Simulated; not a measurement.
# H8S4, a composed functional: a self-consistent calculation at fixed positions

Program: an electronic-structure code (development build), plane waves with its own PAW datasets. The cell is disordered. It was generated, and needn't be a real material.

## Input

Lengths are in Å, energies in eV and positions fractional. Keys for the starting density, mixing and convergence are left out.

```yaml
crystal:
  lattice:
    - [6.587133, 0.47818, -0.45665]
    - [0.00162, 5.6047, -1.032106]
    - [-0.860845, 0.463152, 5.845684]
  atoms:
    - { symbol: H, position: [0.400852, 0.54637, 0.735336] }
    - { symbol: H, position: [0.291273, 0.080863, 0.542098] }
    - { symbol: H, position: [0.702122, 0.152379, 0.645492] }
    - { symbol: H, position: [0.085531, 0.088227, 0.23746] }
    - { symbol: H, position: [0.806038, 0.987813, 0.970862] }
    - { symbol: H, position: [0.013143, 0.217842, 0.611597] }
    - { symbol: H, position: [0.09331, 0.556281, 0.688462] }
    - { symbol: H, position: [0.65303, 0.283742, 0.249119] }
    - { symbol: S, position: [0.803863, 0.505798, 0.938533] }
    - { symbol: S, position: [0.737024, 0.739674, 0.438129] }
    - { symbol: S, position: [0.389448, 0.969108, 0.98983] }
    - { symbol: S, position: [0.275413, 0.50064, 0.27166] }
kpoints:
  mp_grid: { grid: [3, 3, 3], shift: [0.5, 0.0, 0.0] }
magnetization:
  spin_polarized: false
scf:
  occupations: { method: fermi_dirac, width: 0.0218 }
  lower_state_search: "off"
hamiltonian:
  pseudopotentials: { kind: paw }
  xc:
    exchange: { pbe: { weight: 1.0, kappa: 0.569, mu: 0.1504 } }
    correlation: pbe
basis:
  ecutwfc: 420
```

## Result

- Free energy: -3647.9891 eV per cell, -303.9991 eV per atom (its zero depends on the PAW datasets)
- Energy extrapolated to zero smearing: -3647.9800 eV per cell
- Valence electrons: 32
- k-points at the start of the run: 14
- Spin: not polarised

Electrons near each atom are the smooth valence density's integral over a sphere (radii in Å: H 0.66, S 1.32). The spheres may overlap, only waves up to 11 Å⁻¹ are summed, and the values aren't ionic charges.

| Atom | Electrons |
|---|---|
| H 1 | 0.37 |
| H 2 | 0.37 |
| H 3 | 0.38 |
| H 4 | 0.37 |
| H 5 | 0.36 |
| H 6 | 0.37 |
| H 7 | 0.37 |
| H 8 | 0.35 |
| S 9 | 4.67 |
| S 10 | 4.68 |
| S 11 | 4.68 |
| S 12 | 4.67 |

Long-wave Fourier components of the smooth valence density, as the integral over the cell of the density times exp(-iG·r), in electrons:

| h k l | d, Å | Re | Im |
|---|---|---|---|
| 1 0 0 | 6.463 | -2.43 | 1.52 |
| 0 0 1 | 5.777 | 2.63 | -2.89 |
| 0 1 0 | 5.657 | -3.91 | 3.27 |
| 1 0 -1 | 4.812 | 1.61 | -2.35 |
| 1 1 0 | 4.400 | -5.78 | -2.96 |
| 0 1 -1 | 4.229 | 0.20 | -3.24 |
| 1 -1 0 | 4.127 | -0.07 | -0.54 |
| 1 0 1 | 3.934 | -4.20 | 0.07 |
| 1 1 -1 | 3.904 | -3.52 | -4.54 |
| 0 1 1 | 3.877 | 1.79 | 0.09 |
| 1 -1 -1 | 3.466 | -8.64 | -1.42 |
| 1 -1 1 | 3.260 | -3.02 | -6.44 |
| 2 0 0 | 3.232 | -7.39 | 4.06 |
| 1 1 1 | 3.200 | 2.99 | -3.78 |

This state isn't known to be the ground state.
